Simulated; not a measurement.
# LaBi, a composed functional: a self-consistent calculation at fixed positions

Program: an electronic-structure code (development build), plane waves with its own PAW datasets. The cell is a known structure type with other elements put in, then strained and with its atoms displaced. It was generated, and needn't be a real material.

## Input

Lengths are in Å, energies in eV and positions fractional. Keys for the starting density, mixing and convergence are left out.

```yaml
crystal:
  lattice:
    - [4.015024, -0.02427, -0.01475]
    - [-0.02427, 4.045495, -0.04908]
    - [-0.01475, -0.04908, 4.045808]
  atoms:
    - { symbol: La, position: [0.028593, 0.998591, 0.001172] }
    - { symbol: Bi, position: [0.461273, 0.495342, 0.528532] }
kpoints:
  mp_grid: { grid: [5, 5, 5], shift: [0.0, 0.0, 0.5] }
magnetization:
  spin_polarized: false
scf:
  occupations: { method: fermi_dirac }
  lower_state_search: "off"
hamiltonian:
  pseudopotentials: { kind: paw }
  xc: { exchange: slater, correlation: lyp }
basis:
  ecutwfc: 420
```

## Result

- Free energy: -17979.2410 eV per cell, -8989.6205 eV per atom (its zero depends on the PAW datasets)
- Energy extrapolated to zero smearing: -17979.2124 eV per cell
- Valence electrons: 26
- k-points at the start of the run: 63
- Spin: not polarised

Electrons near each atom are the smooth valence density's integral over a sphere (radii in Å: La 1.40, Bi 1.40). The spheres may overlap, only waves up to 11 Å⁻¹ are summed, and the values aren't ionic charges.

| Atom | Electrons |
|---|---|
| La 1 | 8.18 |
| Bi 2 | 12.99 |

Long-wave Fourier components of the smooth valence density, as its integral over the cell times exp(-iG·r), in electrons:

| h k l | d, Å | Re | Im |
|---|---|---|---|
| 0 0 1 | 4.045 | -4.22 | 1.82 |
| 0 1 0 | 4.044 | -4.39 | -0.25 |
| 1 0 0 | 4.015 | -4.19 | -3.59 |
| 0 1 -1 | 2.895 | 11.1 | 1.63 |
| 1 -1 0 | 2.867 | 10.9 | 0.90 |
| 1 0 -1 | 2.860 | 10.4 | 2.43 |
| 1 0 1 | 2.839 | 10.9 | -0.20 |
| 1 1 0 | 2.832 | 10.6 | 1.37 |
| 0 1 1 | 2.826 | 10.8 | -1.09 |
| 1 -1 1 | 2.352 | -3.28 | -0.67 |
| 1 1 -1 | 2.345 | -2.67 | -2.83 |
| 1 -1 -1 | 2.326 | -2.79 | -2.54 |
| 1 1 1 | 2.296 | -3.14 | -0.91 |
| 0 0 2 | 2.022 | 5.53 | -1.55 |

This state isn't known to be the ground state.
